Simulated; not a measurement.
# F6HoCs2Na, r2SCAN +U: a self-consistent calculation at fixed positions

Program: an electronic-structure code (development build), plane waves with its own PAW datasets. The cell is a known structure type with other elements put in, at an estimated volume. It was generated, and needn't be a real material.

## Input

Lengths are in Å, energies in eV and positions fractional. Keys for the starting density, mixing and convergence are left out.

```yaml
crystal:
  lattice:
    - [0.0, 4.598581, 4.598581]
    - [4.598581, 0.0, 4.598581]
    - [4.598581, 4.598581, 0.0]
  atoms:
    - { symbol: F, position: [0.75, 0.25, 0.25] }
    - { symbol: F, position: [0.25, 0.75, 0.25] }
    - { symbol: F, position: [0.25, 0.75, 0.75] }
    - { symbol: F, position: [0.75, 0.25, 0.75] }
    - { symbol: F, position: [0.25, 0.25, 0.75] }
    - { symbol: F, position: [0.75, 0.75, 0.25] }
    - { symbol: Ho, position: [0.0, 0.0, 0.0] }
    - { symbol: Cs, position: [0.25, 0.25, 0.25] }
    - { symbol: Cs, position: [0.75, 0.75, 0.75] }
    - { symbol: Na, position: [0.5, 0.5, 0.5] }
kpoints:
  mp_grid: { grid: [4, 4, 4], shift: [0.0, 0.0, 0.0] }
magnetization:
  spin_polarized: false
scf:
  occupations: { method: fermi_dirac }
hamiltonian:
  pseudopotentials: { kind: paw }
  xc: r2scan
  hubbard:
    projectors: all-electron-ortho-atomic
    sites: [{ species: Ho, l: f, u_eff: 4.9 }]
basis:
  ecutwfc: 500
```

## Result

- Free energy: -29063.0841 eV per cell, -2906.3084 eV per atom (its zero depends on the PAW datasets)
- Energy extrapolated to zero smearing: -29063.0841 eV per cell
- Valence electrons: 90
- k-points at the start of the run: 36 (the crystal's symmetry wasn't imposed)
- Spin: not polarised

Electrons near each atom are the smooth valence density's integral over a sphere (radii in Å: F 0.96, Ho 1.40, Cs 1.40, Na 1.40). The spheres may overlap, only waves up to 11 Å⁻¹ are summed, and the values aren't ionic charges.

| Atom | Electrons |
|---|---|
| F 1 | 6.72 |
| F 2 | 6.71 |
| F 3 | 6.72 |
| F 4 | 6.71 |
| F 5 | 6.71 |
| F 6 | 6.71 |
| Ho 7 | 18.66 |
| Cs 8 | 6.69 |
| Cs 9 | 6.69 |
| Na 10 | 8.39 |

Eigenvalues of the Hubbard occupation matrices (for one spin):

- Ho 7 4f: 0.02 0.02 1.00 1.00 1.00 1.00 1.00

Long-wave Fourier components of the smooth valence density, as its integral over the cell times exp(-iG·r), in electrons:

| h k l | d, Å | Re | Im |
|---|---|---|---|
| 0 0 1 | 5.310 | 9.48 | 0.00 |
| 0 1 0 | 5.310 | 9.48 | 0.00 |
| 1 0 0 | 5.310 | 9.48 | 0.00 |
| 1 1 1 | 5.310 | 9.48 | 0.00 |
| 0 1 1 | 4.599 | 26.3 | 0.00 |
| 1 0 1 | 4.599 | 26.4 | 0.00 |
| 1 1 0 | 4.599 | 26.4 | 0.00 |
| 0 1 -1 | 3.252 | 16.3 | 0.00 |
| 1 0 -1 | 3.252 | 16.3 | 0.00 |
| 1 1 2 | 3.252 | 16.3 | 0.00 |
| 1 2 1 | 3.252 | 16.3 | 0.00 |
| 1 -1 0 | 3.252 | 16.3 | 0.00 |
| 2 1 1 | 3.252 | 16.3 | 0.00 |
| 0 1 2 | 2.773 | 6.25 | 0.00 |

This state isn't known to be the ground state.
